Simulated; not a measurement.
# Pb2Ag2Br2O2C, PBE: a self-consistent calculation at fixed positions

Program: an electronic-structure code (development build), plane waves with its own PAW datasets. The cell is a crystal's, with a point defect. It was generated, and needn't be a real material.

## Input

Lengths are in Å, energies in eV and positions fractional. Keys for the starting density, mixing and convergence are left out.

```yaml
crystal:
  lattice:
    - [4.088679, 0.081148, -0.010523]
    - [0.081148, 4.121608, 0.080257]
    - [-0.029261, 0.223172, 11.499046]
  atoms:
    - { symbol: Pb, position: [0.281873, 0.261926, 0.899064] }
    - { symbol: Pb, position: [0.769882, 0.741151, 0.107481] }
    - { symbol: Ag, position: [0.267054, 0.198341, 0.363112] }
    - { symbol: Ag, position: [0.693551, 0.787925, 0.664419] }
    - { symbol: Br, position: [0.242371, 0.25466, 0.616805] }
    - { symbol: Br, position: [0.734821, 0.735118, 0.398116] }
    - { symbol: O, position: [0.821759, 0.254708, 0.981311] }
    - { symbol: O, position: [0.236207, 0.734575, 0.015251] }
    - { symbol: C, position: [0.633195, 0.660224, 0.897622] }
kpoints:
  mp_grid: { grid: [5, 5, 2], shift: [0.5, 0.0, 0.0] }
magnetization:
  spin_polarized: false
scf:
  occupations: { method: fermi_dirac }
  lower_state_search: "off"
hamiltonian:
  pseudopotentials: { kind: paw }
  xc: pbe
basis:
  ecutwfc: 420
```

## Result

- Free energy: -45938.6414 eV per cell, -5104.2935 eV per atom (its zero depends on the PAW datasets)
- Energy extrapolated to zero smearing: -45938.5850 eV per cell
- Valence electrons: 96
- k-points at the start of the run: 26
- Spin: not polarised

Electrons near each atom are the smooth valence density's integral over a sphere (radii in Å: Pb 1.40, Ag 1.40, Br 1.40, O 0.95, C 1.06). The spheres may overlap, only waves up to 11 Å⁻¹ are summed, and the values aren't ionic charges.

| Atom | Electrons |
|---|---|
| Pb 1 | 12.11 |
| Pb 2 | 11.97 |
| Ag 3 | 17.83 |
| Ag 4 | 17.84 |
| Br 5 | 6.06 |
| Br 6 | 6.05 |
| O 7 | 5.59 |
| O 8 | 5.58 |
| C 9 | 3.29 |

Long-wave Fourier components of the smooth valence density, as its integral over the cell times exp(-iG·r), in electrons:

| h k l | d, Å | Re | Im |
|---|---|---|---|
| 0 0 1 | 11.492 | 4.21 | 4.39 |
| 0 0 2 | 5.746 | 9.44 | 4.94 |
| 0 1 0 | 4.117 | 4.43 | 2.98 |
| 1 0 0 | 4.086 | -7.07 | 0.97 |
| 0 1 1 | 3.925 | -13.8 | 1.96 |
| 1 0 -1 | 3.858 | 13.1 | 8.86 |
| 1 0 1 | 3.842 | -4.42 | -2.29 |
| 0 0 3 | 3.831 | 32.2 | -4.32 |
| 0 1 -1 | 3.829 | -0.54 | 4.62 |
| 0 1 2 | 3.410 | 30.4 | -3.89 |
| 1 0 -2 | 3.340 | -25.7 | -2.48 |
| 1 0 2 | 3.320 | 34.0 | -5.60 |
| 0 1 -2 | 3.286 | -36.7 | -3.76 |
| 1 1 0 | 2.959 | -36.9 | -5.55 |

This state isn't known to be the ground state.
